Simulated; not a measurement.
# Fe4Li4Sb4, PBE: a self-consistent calculation at fixed positions

Program: an electronic-structure code (development build), plane waves with its own PAW datasets. The cell is disordered. It was generated, and needn't be a real material.

## Input

Lengths are in Å, energies in eV and positions fractional. Keys for the starting density, mixing and convergence are left out.

```yaml
crystal:
  lattice:
    - [6.886837, -0.665231, -1.502264]
    - [0.019168, 6.004865, -0.420367]
    - [-1.034815, 0.862951, 5.52134]
  atoms:
    - { symbol: Fe, position: [0.760095, 0.848622, 0.991212] }
    - { symbol: Fe, position: [0.255269, 0.267557, 0.29283] }
    - { symbol: Fe, position: [0.85829, 0.246048, 0.181791] }
    - { symbol: Fe, position: [0.983126, 0.620142, 0.417454] }
    - { symbol: Li, position: [0.879806, 0.526504, 0.811793] }
    - { symbol: Li, position: [0.529656, 0.968474, 0.515105] }
    - { symbol: Li, position: [0.484781, 0.07976, 0.052363] }
    - { symbol: Li, position: [0.18229, 0.323875, 0.794377] }
    - { symbol: Sb, position: [0.19652, 0.794582, 0.137942] }
    - { symbol: Sb, position: [0.354165, 0.722634, 0.781588] }
    - { symbol: Sb, position: [0.577511, 0.495298, 0.235791] }
    - { symbol: Sb, position: [0.932769, 0.969323, 0.647438] }
kpoints:
  mp_grid: { grid: [3, 3, 4], shift: [0.5, 0.5, 0.5] }
magnetization:
  spin_polarized: false
scf:
  occupations: { method: fermi_dirac }
  lower_state_search: "off"
hamiltonian:
  pseudopotentials: { kind: paw }
  xc: pbe
basis:
  ecutwfc: 420
```

## Result

- Free energy: -44671.9036 eV per cell, -3722.6586 eV per atom (its zero depends on the PAW datasets)
- Energy extrapolated to zero smearing: -44671.5607 eV per cell
- Valence electrons: 136
- k-points at the start of the run: 18
- Spin: not polarised

Electrons near each atom are the smooth valence density's integral over a sphere (radii in Å: Fe 1.40, Li 1.40, Sb 1.40). The spheres may overlap, only waves up to 11 Å⁻¹ are summed, and the values aren't ionic charges.

| Atom | Electrons |
|---|---|
| Fe 1 | 15.48 |
| Fe 2 | 15.25 |
| Fe 3 | 15.35 |
| Fe 4 | 15.59 |
| Li 5 | 2.80 |
| Li 6 | 2.94 |
| Li 7 | 2.98 |
| Li 8 | 2.89 |
| Sb 9 | 13.21 |
| Sb 10 | 13.29 |
| Sb 11 | 13.20 |
| Sb 12 | 13.16 |

Long-wave Fourier components of the smooth valence density, as its integral over the cell times exp(-iG·r), in electrons:

| h k l | d, Å | Re | Im |
|---|---|---|---|
| 1 0 0 | 6.490 | 19.0 | 1.46 |
| 0 1 0 | 5.992 | -1.18 | 17.2 |
| 0 0 1 | 5.206 | 9.46 | -28.5 |
| 1 0 -1 | 5.176 | -12.2 | 10.7 |
| 1 -1 0 | 4.509 | 5.97 | 5.03 |
| 1 1 0 | 4.303 | 8.26 | 7.01 |
| 1 -1 -1 | 4.115 | 15.7 | 11.9 |
| 0 1 1 | 4.048 | -14.8 | 24.8 |
| 0 1 -1 | 3.822 | 32.7 | -11.3 |
| 1 1 -1 | 3.745 | 14.7 | -9.44 |
| 1 0 1 | 3.451 | -11.9 | 5.69 |
| 2 0 -1 | 3.425 | -14.5 | -10.8 |
| 2 0 0 | 3.245 | -10.2 | 19.1 |
| 2 -1 -1 | 3.092 | -2.61 | -16.7 |

This state isn't known to be the ground state.
